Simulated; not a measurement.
# SnLa3, r2SCAN: a self-consistent calculation at fixed positions

Program: an electronic-structure code (development build), plane waves with its own PAW datasets. The cell is a slab in vacuum. It was generated, and needn't be a real material.

## Input

Lengths are in Å, energies in eV and positions fractional. Keys for the starting density, mixing and convergence are left out.

```yaml
crystal:
  lattice:
    - [7.509842, 0.0, 0.0]
    - [0.135593, -5.168298, 0.0]
    - [0.0, 0.0, 18.91175952]
  atoms:
    - { symbol: Sn, position: [0.354076, 0.030164, 0.5505442] }
    - { symbol: La, position: [0.12413, 0.503318, 0.4494558] }
    - { symbol: La, position: [0.664448, 0.526121, 0.46397631] }
    - { symbol: La, position: [0.845738, 0.002638, 0.53819424] }
kpoints:
  mp_grid: { grid: [3, 4, 1], shift: [0.0, 0.0, 0.0] }
magnetization:
  spin_polarized: false
scf:
  occupations: { method: fermi_dirac, width: 0.0603 }
  lower_state_search: "off"
hamiltonian:
  pseudopotentials: { kind: paw }
  xc: r2scan
efield:
  axis: 3
  dipole_correction: true
  amplitude: -0.041
basis:
  ecutwfc: 500
```

## Result

- Free energy: -24829.4623 eV per cell, -6207.3656 eV per atom (its zero depends on the PAW datasets)
- Energy extrapolated to zero smearing: -24829.4241 eV per cell
- Valence electrons: 47
- k-points at the start of the run: 7
- Spin: not polarised

Electrons near each atom are the smooth valence density's integral over a sphere (radii in Å: Sn 1.40, La 1.40). The spheres may overlap, only waves up to 11 Å⁻¹ are summed, and the values aren't ionic charges.

| Atom | Electrons |
|---|---|
| Sn 1 | 12.08 |
| La 2 | 8.14 |
| La 3 | 8.25 |
| La 4 | 8.23 |

Long-wave Fourier components of the smooth valence density, as the integral over the cell of the density times exp(-iG·r), in electrons:

| h k l | d, Å | Re | Im |
|---|---|---|---|
| 0 0 1 | 18.912 | -44.0 | 1.19 |
| 0 0 2 | 9.456 | 36.0 | -2.33 |
| 1 0 0 | 7.507 | -0.87 | -1.16 |
| 1 0 1 | 6.978 | 2.19 | -1.38 |
| 1 0 -1 | 6.978 | -0.47 | 3.07 |
| 0 0 3 | 6.304 | -25.2 | 3.29 |
| 1 0 2 | 5.880 | -3.26 | 3.95 |
| 1 0 -2 | 5.880 | 1.66 | -3.90 |
| 0 1 0 | 5.168 | 4.12 | -0.94 |
| 0 1 1 | 4.986 | -2.88 | 9.41 |
| 0 1 -1 | 4.986 | -4.82 | -7.70 |
| 1 0 3 | 4.828 | 3.90 | -6.01 |
| 1 0 -3 | 4.828 | -2.61 | 3.58 |
| 0 0 4 | 4.728 | 14.0 | -3.89 |

This state isn't known to be the ground state.
